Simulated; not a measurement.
# Rh3Zr, PBE: a self-consistent calculation at fixed positions

Program: an electronic-structure code (development build), plane waves with its own PAW datasets. The cell is strained, with displaced atoms. It was generated, and needn't be a real material.

## Input

Lengths are in Å, energies in eV and positions fractional. Keys for the starting density, mixing and convergence are left out.

```yaml
crystal:
  lattice:
    - [3.857007, 0.012641, 0.027974]
    - [0.012641, 3.844311, 0.024398]
    - [0.027974, 0.024398, 3.817531]
  atoms:
    - { symbol: Rh, position: [0.091722, 0.561854, 0.547444] }
    - { symbol: Rh, position: [0.495863, 0.938144, 0.530293] }
    - { symbol: Rh, position: [0.48799, 0.469115, 0.022453] }
    - { symbol: Zr, position: [0.061183, 0.005918, 0.002046] }
kpoints:
  mp_grid: { grid: [5, 5, 5], shift: [0.0, 0.5, 0.0] }
magnetization:
  spin_polarized: false
scf:
  occupations: { method: fermi_dirac }
  lower_state_search: "off"
hamiltonian:
  pseudopotentials: { kind: paw }
  xc: pbe
basis:
  ecutwfc: 420
```

## Result

- Free energy: -23391.6829 eV per cell, -5847.9207 eV per atom (its zero depends on the PAW datasets)
- Energy extrapolated to zero smearing: -23391.6200 eV per cell
- Valence electrons: 63
- k-points at the start of the run: 63
- Spin: not polarised

Electrons near each atom are the smooth valence density's integral over a sphere (radii in Å: Rh 1.40, Zr 1.40). The spheres may overlap, only waves up to 11 Å⁻¹ are summed, and the values aren't ionic charges.

| Atom | Electrons |
|---|---|
| Rh 1 | 17.09 |
| Rh 2 | 17.01 |
| Rh 3 | 16.78 |
| Zr 4 | 10.71 |

Long-wave Fourier components of the smooth valence density, as its integral over the cell times exp(-iG·r), in electrons:

| h k l | d, Å | Re | Im |
|---|---|---|---|
| 1 0 0 | 3.857 | -7.68 | -11.1 |
| 0 1 0 | 3.844 | -4.85 | 6.88 |
| 0 0 1 | 3.817 | -4.37 | 4.26 |
| 1 0 1 | 2.733 | -1.55 | 4.52 |
| 1 1 0 | 2.731 | -0.29 | 4.58 |
| 0 1 1 | 2.726 | -6.59 | -8.95 |
| 1 -1 0 | 2.714 | -4.11 | 2.28 |
| 1 0 -1 | 2.693 | -4.51 | 0.72 |
| 0 1 -1 | 2.692 | -2.43 | -9.53 |
| 1 1 1 | 2.242 | 21.3 | -6.34 |
| 1 -1 1 | 2.213 | 24.4 | -10.9 |
| 1 -1 -1 | 2.211 | 26.5 | -1.51 |
| 1 1 -1 | 2.201 | 22.7 | 1.19 |
| 2 0 0 | 1.928 | 17.1 | -6.47 |

This state isn't known to be the ground state.
